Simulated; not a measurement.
# IrMn3N, a composed functional: a self-consistent calculation at fixed positions

Program: an electronic-structure code (development build), plane waves with its own PAW datasets. The cell is a slab in vacuum. It was generated, and needn't be a real material.

## Input

Lengths are in Å, energies in eV and positions fractional. Keys for the starting density, mixing and convergence are left out.

```yaml
crystal:
  lattice:
    - [5.601335, 0.0, 0.0]
    - [0.070988, 3.908977, 0.0]
    - [0.0, 0.0, 18.34500962]
  atoms:
    - { symbol: Ir, position: [0.114611, 0.994988, 0.4637566], spin: 1.0 }
    - { symbol: Mn, position: [0.866359, 0.524559, 0.53665873], spin: 4.5 }
    - { symbol: Mn, position: [0.359321, 0.505786, 0.53273428], spin: 4.5 }
    - { symbol: Mn, position: [0.62932, 0.011349, 0.46679412], spin: 4.5 }
    - { symbol: "N", position: [0.630913, 0.481552, 0.46334127] }
kpoints:
  mp_grid: { grid: [3, 5, 1], shift: [0.5, 0.5, 0.0] }
magnetization:
  spin_polarized: true
scf:
  occupations: { method: fermi_dirac, width: 0.0119 }
hamiltonian:
  pseudopotentials: { kind: paw }
  xc: { exchange: slater, correlation: pbe }
efield:
  axis: 3
  dipole_correction: true
  amplitude: 0.113
basis:
  ecutwfc: 420
```

## Result

- Free energy: -23376.4155 eV per cell, -4675.2831 eV per atom (its zero depends on the PAW datasets)
- Energy extrapolated to zero smearing: -23376.4143 eV per cell
- Valence electrons: 67
- k-points at the start of the run: 8
- Spin: collinear
- Total spin moment of the cell: about 5.2 μB

Electrons near each atom are the smooth valence density's integral over a sphere (radii in Å: Ir 1.40, Mn 1.40, N 1.02). The spheres may overlap, only waves up to 11 Å⁻¹ are summed, and the values aren't ionic charges. The spin moments are the program's own, from other spheres that don't overlap.

| Atom | Electrons | Spin moment, μB |
|---|---|---|
| Ir 1 | 15.66 | 0.44 |
| Mn 2 | 14.41 | 3.00 |
| Mn 3 | 14.28 | 3.17 |
| Mn 4 | 14.71 | -2.65 |
| N 5 | 4.89 | 0.01 |

Long-wave Fourier components of the smooth valence density, as its integral over the cell times exp(-iG·r), in electrons:

| h k l | d, Å | Re | Im |
|---|---|---|---|
| 0 0 1 | 18.345 | -64.6 | -1.62 |
| 0 0 2 | 9.172 | 57.7 | 2.96 |
| 0 0 3 | 6.115 | -47.5 | -3.80 |
| 1 0 0 | 5.600 | -0.79 | 2.93 |
| 1 0 1 | 5.356 | 1.34 | -2.39 |
| 1 0 -1 | 5.356 | 0.42 | -3.31 |
| 1 0 2 | 4.780 | -2.08 | 1.69 |
| 1 0 -2 | 4.780 | -0.17 | 3.52 |
| 0 0 4 | 4.586 | 35.6 | 4.03 |
| 1 0 3 | 4.130 | 2.92 | -0.83 |
| 1 0 -3 | 4.130 | -0.05 | -3.56 |
| 0 1 0 | 3.909 | -3.29 | 1.33 |
| 0 1 1 | 3.823 | 2.55 | -10.3 |
| 0 1 -1 | 3.823 | 3.90 | 7.73 |

This state isn't known to be the ground state.
